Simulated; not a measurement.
# YF5, a composed functional: a self-consistent calculation at fixed positions

Program: an electronic-structure code (development build), plane waves with its own PAW datasets. The cell is a known structure type with other elements put in, then strained and with its atoms displaced. It was generated, and needn't be a real material.

## Input

Lengths are in Å, energies in eV and positions fractional. Keys for the starting density, mixing and convergence are left out.

```yaml
crystal:
  lattice:
    - [0.111581, -0.063661, 4.63109]
    - [3.38261, -3.341758, 2.443311]
    - [3.362229, 3.432958, -2.280607]
  atoms:
    - { symbol: "Y", position: [0.993815, 0.017886, 0.009047] }
    - { symbol: F, position: [0.129051, 0.169894, 0.396692] }
    - { symbol: F, position: [0.283775, 0.607403, 0.146637] }
    - { symbol: F, position: [0.914694, 0.812505, 0.618181] }
    - { symbol: F, position: [0.744347, 0.408748, 0.814094] }
    - { symbol: F, position: [0.526635, 0.998791, 0.01701] }
kpoints:
  mp_grid: { grid: [5, 4, 4], shift: [0.0, 0.5, 0.5] }
magnetization:
  spin_polarized: false
scf:
  occupations: { method: fermi_dirac, width: 0.0326 }
  lower_state_search: "off"
hamiltonian:
  pseudopotentials: { kind: paw }
  xc:
    exchange: { pbe: { weight: 1.0, kappa: 0.638, mu: 0.2316 } }
    correlation: pbe
basis:
  ecutwfc: 420
```

## Result

- Free energy: -7893.5280 eV per cell, -1315.5880 eV per atom (its zero depends on the PAW datasets)
- Energy extrapolated to zero smearing: -7893.4782 eV per cell
- Valence electrons: 46
- k-points at the start of the run: 40
- Spin: not polarised

Electrons near each atom are the smooth valence density's integral over a sphere (radii in Å: Y 1.40, F 0.96). The spheres may overlap, only waves up to 11 Å⁻¹ are summed, and the values aren't ionic charges.

| Atom | Electrons |
|---|---|
| Y 1 | 9.26 |
| F 2 | 6.57 |
| F 3 | 6.56 |
| F 4 | 6.50 |
| F 5 | 6.53 |
| F 6 | 6.59 |

Long-wave Fourier components of the smooth valence density, as its integral over the cell times exp(-iG·r), in electrons:

| h k l | d, Å | Re | Im |
|---|---|---|---|
| 0 0 1 | 4.821 | 10.5 | 0.11 |
| 0 1 0 | 4.688 | 8.98 | 0.03 |
| 1 1 0 | 3.903 | 6.09 | -0.47 |
| 1 1 -1 | 3.860 | 6.74 | 0.80 |
| 1 0 0 | 3.758 | 8.36 | 0.08 |
| 1 0 -1 | 3.729 | 7.36 | -0.77 |
| 0 1 1 | 3.369 | 2.25 | -1.56 |
| 0 1 -1 | 3.354 | 4.10 | 2.46 |
| 1 1 1 | 2.580 | 4.75 | 1.21 |
| 1 2 0 | 2.569 | -19.6 | 2.02 |
| 1 2 -1 | 2.554 | 5.06 | 0.84 |
| 1 1 -2 | 2.543 | -19.1 | 3.38 |
| 1 0 1 | 2.534 | -18.9 | 2.72 |
| 1 0 -2 | 2.508 | 3.17 | -2.33 |

This state isn't known to be the ground state.
